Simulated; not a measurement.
# CBi, a composed functional: a self-consistent calculation at fixed positions

Program: an electronic-structure code (development build), plane waves with its own PAW datasets. The cell is a known structure type with other elements put in, at an estimated volume. It was generated, and needn't be a real material.

## Input

Lengths are in Å, energies in eV and positions fractional. Keys for the starting density, mixing and convergence are left out.

```yaml
crystal:
  lattice:
    - [0.0, 2.67761, 2.67761]
    - [2.67761, 0.0, 2.67761]
    - [2.67761, 2.67761, 0.0]
  atoms:
    - { symbol: C, position: [0.5, 0.5, 0.5] }
    - { symbol: Bi, position: [0.0, 0.0, 0.0] }
kpoints:
  mp_grid: { grid: [6, 6, 6], shift: [0.0, 0.0, 0.0] }
magnetization:
  spin_polarized: false
scf:
  occupations: { method: fermi_dirac }
  lower_state_search: "off"
hamiltonian:
  pseudopotentials: { kind: paw }
  xc: { exchange: { b88: 0.78, rpbe: 0.22 }, correlation: pbe }
basis:
  ecutwfc: 420
```

## Result

- Free energy: -12682.9687 eV per cell, -6341.4843 eV per atom (its zero depends on the PAW datasets)
- Energy extrapolated to zero smearing: -12682.9454 eV per cell
- Valence electrons: 19
- k-points at the start of the run: 16
- Spin: not polarised

Electrons near each atom are the smooth valence density's integral over a sphere (radii in Å: C 1.06, Bi 1.40). The spheres may overlap, only waves up to 11 Å⁻¹ are summed, and the values aren't ionic charges.

| Atom | Electrons |
|---|---|
| C 1 | 3.34 |
| Bi 2 | 12.66 |

Long-wave Fourier components of the smooth valence density, as its integral over the cell times exp(-iG·r), in electrons:

| h k l | d, Å | Re | Im |
|---|---|---|---|
| 0 0 1 | 3.092 | 5.69 | 0.00 |
| 0 1 0 | 3.092 | 5.69 | 0.00 |
| 1 0 0 | 3.092 | 5.69 | 0.00 |
| 1 1 1 | 3.092 | 5.69 | 0.00 |
| 0 1 1 | 2.678 | 8.90 | 0.00 |
| 1 0 1 | 2.678 | 8.90 | 0.00 |
| 1 1 0 | 2.678 | 8.90 | 0.00 |
| 1 1 2 | 1.893 | 4.87 | 0.00 |
| 1 -1 0 | 1.893 | 4.87 | 0.00 |
| 0 1 -1 | 1.893 | 4.87 | 0.00 |
| 1 0 -1 | 1.893 | 4.87 | 0.00 |
| 1 2 1 | 1.893 | 4.87 | 0.00 |
| 2 1 1 | 1.893 | 4.87 | 0.00 |
| 1 -1 1 | 1.615 | 2.23 | 0.00 |

This state isn't known to be the ground state.
